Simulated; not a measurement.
# Mn3O8Cd2GaP, a composed functional: a self-consistent calculation at fixed positions

Program: an electronic-structure code (development build), plane waves with its own PAW datasets. The cell is a stack of two films. It was generated, and needn't be a real material.

## Input

Lengths are in Å, energies in eV and positions fractional. Keys for the starting density, mixing and convergence are left out.

```yaml
crystal:
  lattice:
    - [4.931242, 0.028752, 0.02763]
    - [-2.415495, 8.600312, -0.065168]
    - [0.031343, -0.033414, 5.569879]
  atoms:
    - { symbol: Mn, position: [0.184516, 0.103436, 0.43927] }
    - { symbol: Mn, position: [0.675944, 0.098955, 0.482118] }
    - { symbol: O, position: [0.977256, 0.226643, 0.441691] }
    - { symbol: O, position: [0.853629, 0.948241, 0.503681] }
    - { symbol: Mn, position: [0.801367, 0.824943, 0.138473] }
    - { symbol: O, position: [0.12902, 0.019279, 0.101975] }
    - { symbol: O, position: [0.996744, 0.71508, 0.157447] }
    - { symbol: O, position: [0.488828, 0.717801, 0.208328] }
    - { symbol: O, position: [0.67382, 0.022953, 0.089898] }
    - { symbol: Cd, position: [0.607059, 0.49851, 0.396858] }
    - { symbol: Cd, position: [0.250687, 0.698824, 0.542984] }
    - { symbol: O, position: [0.478605, 0.220174, 0.388052] }
    - { symbol: O, position: [0.361427, 0.956358, 0.559513] }
    - { symbol: Ga, position: [0.939472, 0.799181, 0.800767] }
    - { symbol: P, position: [0.457748, 0.948557, 0.836127] }
kpoints:
  mp_grid: { grid: [4, 2, 3], shift: [0.0, 0.5, 0.0] }
magnetization:
  spin_polarized: false
scf:
  occupations: { method: fermi_dirac }
  lower_state_search: "off"
hamiltonian:
  pseudopotentials: { kind: paw }
  xc: { exchange: pbe, correlation: lda }
basis:
  ecutwfc: 420
```

## Result

- Free energy: -37571.6377 eV per cell, -2504.7758 eV per atom (its zero depends on the PAW datasets)
- Energy extrapolated to zero smearing: -37571.4332 eV per cell
- Valence electrons: 151
- k-points at the start of the run: 12
- Spin: not polarised

Electrons near each atom are the smooth valence density's integral over a sphere (radii in Å: Mn 1.40, O 0.95, Cd 1.40, Ga 1.40, P 1.39). The spheres may overlap, only waves up to 11 Å⁻¹ are summed, and the values aren't ionic charges.

| Atom | Electrons |
|---|---|
| Mn 1 | 17.22 |
| Mn 2 | 17.24 |
| O 3 | 5.87 |
| O 4 | 5.78 |
| Mn 5 | 17.33 |
| O 6 | 5.53 |
| O 7 | 5.83 |
| O 8 | 5.76 |
| O 9 | 5.65 |
| Cd 10 | 18.59 |
| Cd 11 | 18.88 |
| O 12 | 5.95 |
| O 13 | 6.04 |
| Ga 14 | 12.49 |
| P 15 | 5.81 |

Long-wave Fourier components of the smooth valence density, as its integral over the cell times exp(-iG·r), in electrons:

| h k l | d, Å | Re | Im |
|---|---|---|---|
| 0 1 0 | 8.614 | 34.3 | 28.4 |
| 0 0 1 | 5.569 | -48.4 | -28.1 |
| 1 0 0 | 4.755 | -1.56 | 9.46 |
| 1 -1 0 | 4.726 | 13.5 | -10.6 |
| 0 1 -1 | 4.703 | 9.25 | 17.0 |
| 0 1 1 | 4.651 | -5.59 | 21.2 |
| 0 2 0 | 4.307 | -3.96 | -19.6 |
| 1 1 0 | 3.763 | 15.6 | 13.4 |
| 1 -2 0 | 3.719 | -2.73 | 5.50 |
| 1 0 1 | 3.630 | 28.9 | 24.7 |
| 1 -1 1 | 3.629 | 13.8 | -19.8 |
| 1 0 -1 | 3.603 | 2.56 | 4.33 |
| 1 -1 -1 | 3.578 | 12.9 | 19.8 |
| 0 2 -1 | 3.427 | 1.32 | 36.2 |

This state isn't known to be the ground state.
